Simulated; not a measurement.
# Se2Dy2Cs2, PBE: a self-consistent calculation at fixed positions

Program: an electronic-structure code (development build), plane waves with its own PAW datasets. The cell is a known structure type with other elements put in, then strained and with its atoms displaced. It was generated, and needn't be a real material.

## Input

Lengths are in Å, energies in eV and positions fractional. Keys for the starting density, mixing and convergence are left out.

```yaml
crystal:
  lattice:
    - [5.055323, 0.050669, -0.006481]
    - [0.050669, 5.193922, 0.023373]
    - [-0.010561, 0.038087, 7.866923]
  atoms:
    - { symbol: Se, position: [0.19334, 0.197409, 0.276616] }
    - { symbol: Se, position: [0.773035, 0.778208, 0.824351] }
    - { symbol: Dy, position: [0.749337, 0.289926, 0.00416] }
    - { symbol: Dy, position: [0.293228, 0.717661, 0.972125] }
    - { symbol: Cs, position: [0.32895, 0.256405, 0.637558] }
    - { symbol: Cs, position: [0.747073, 0.735868, 0.365913] }
kpoints:
  mp_grid: { grid: [4, 4, 3], shift: [0.5, 0.0, 0.5] }
magnetization:
  spin_polarized: false
scf:
  occupations: { method: fermi_dirac }
  lower_state_search: "off"
hamiltonian:
  pseudopotentials: { kind: paw }
  xc: pbe
basis:
  ecutwfc: 420
```

## Result

- Free energy: -43487.7544 eV per cell, -7247.9591 eV per atom (its zero depends on the PAW datasets)
- Energy extrapolated to zero smearing: -43486.9921 eV per cell
- Valence electrons: 90
- k-points at the start of the run: 24
- Spin: not polarised

Electrons near each atom are the smooth valence density's integral over a sphere (radii in Å: Se 1.40, Dy 1.40, Cs 1.40). The spheres may overlap, only waves up to 11 Å⁻¹ are summed, and the values aren't ionic charges.

| Atom | Electrons |
|---|---|
| Se 1 | 14.99 |
| Se 2 | 15.13 |
| Dy 3 | 17.96 |
| Dy 4 | 18.01 |
| Cs 5 | 6.74 |
| Cs 6 | 6.71 |

Long-wave Fourier components of the smooth valence density, as its integral over the cell times exp(-iG·r), in electrons:

| h k l | d, Å | Re | Im |
|---|---|---|---|
| 0 0 1 | 7.867 | 31.0 | 1.40 |
| 0 1 0 | 5.193 | -1.27 | 0.60 |
| 1 0 0 | 5.055 | -0.56 | 1.91 |
| 0 1 1 | 4.353 | -25.7 | 5.34 |
| 0 1 -1 | 4.315 | 13.1 | 10.2 |
| 1 0 -1 | 4.258 | 11.2 | 13.5 |
| 1 0 1 | 4.247 | -16.2 | 2.86 |
| 0 0 2 | 3.933 | 8.25 | 19.0 |
| 1 1 0 | 3.658 | -0.67 | -6.78 |
| 1 -1 0 | 3.587 | 5.74 | 1.56 |
| 1 1 1 | 3.323 | 15.3 | -0.98 |
| 1 1 -1 | 3.311 | 39.5 | -3.64 |
| 1 -1 -1 | 3.274 | -25.7 | 7.00 |
| 1 -1 1 | 3.253 | -26.0 | 0.90 |

This state isn't known to be the ground state.
